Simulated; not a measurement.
# EuGe6, r2SCAN: a self-consistent calculation at fixed positions

Program: an electronic-structure code (development build), plane waves with its own PAW datasets. The cell is a known structure type with other elements put in, at an estimated volume. It was generated, and needn't be a real material.

## Input

Lengths are in Å, energies in eV and positions fractional. Keys for the starting density, mixing and convergence are left out.

```yaml
crystal:
  lattice:
    - [5.19006956, 0.0, 0.0]
    - [0.0, 5.19006956, 0.0]
    - [0.0, 0.0, 5.19006956]
  atoms:
    - { symbol: Eu, position: [0.0, 0.0, 0.0] }
    - { symbol: Ge, position: [0.2043, 0.5, 0.5] }
    - { symbol: Ge, position: [0.5, 0.2043, 0.5] }
    - { symbol: Ge, position: [0.7957, 0.5, 0.5] }
    - { symbol: Ge, position: [0.5, 0.7957, 0.5] }
    - { symbol: Ge, position: [0.5, 0.5, 0.2043] }
    - { symbol: Ge, position: [0.5, 0.5, 0.7957] }
kpoints:
  mp_grid: { grid: [4, 4, 4], shift: [0.5, 0.5, 0.5] }
magnetization:
  spin_polarized: false
scf:
  occupations: { method: fermi_dirac }
  lower_state_search: standard
hamiltonian:
  pseudopotentials: { kind: paw }
  xc: r2scan
basis:
  ecutwfc: 500
```

## Result

- Free energy: -34572.8266 eV per cell, -4938.9752 eV per atom (its zero depends on the PAW datasets)
- Energy extrapolated to zero smearing: -34572.6555 eV per cell
- Valence electrons: 101
- k-points at the start of the run: 32 (the crystal's symmetry wasn't imposed)
- Spin: not polarised

Electrons near each atom are the smooth valence density's integral over a sphere (radii in Å: Eu 1.40, Ge 1.40). The spheres may overlap, only waves up to 11 Å⁻¹ are summed, and the values aren't ionic charges.

| Atom | Electrons |
|---|---|
| Eu 1 | 14.75 |
| Ge 2 | 14.29 |
| Ge 3 | 14.29 |
| Ge 4 | 14.29 |
| Ge 5 | 14.29 |
| Ge 6 | 14.29 |
| Ge 7 | 14.29 |

Long-wave Fourier components of the smooth valence density, as its integral over the cell times exp(-iG·r), in electrons:

| h k l | d, Å | Re | Im |
|---|---|---|---|
| 0 0 1 | 5.190 | -28.1 | 0.00 |
| 0 1 0 | 5.190 | -28.1 | 0.00 |
| 1 0 0 | 5.190 | -28.1 | 0.00 |
| 0 1 1 | 3.670 | 20.5 | 0.00 |
| 0 1 -1 | 3.670 | 20.5 | 0.00 |
| 1 0 1 | 3.670 | 20.5 | 0.00 |
| 1 0 -1 | 3.670 | 20.5 | 0.00 |
| 1 1 0 | 3.670 | 20.5 | 0.00 |
| 1 -1 0 | 3.670 | 20.5 | 0.00 |
| 1 1 1 | 2.997 | 26.0 | 0.00 |
| 1 1 -1 | 2.997 | 26.0 | 0.00 |
| 1 -1 1 | 2.997 | 26.0 | 0.00 |
| 1 -1 -1 | 2.997 | 26.0 | 0.00 |
| 0 0 2 | 2.595 | 29.2 | 0.00 |

This state isn't known to be the ground state.
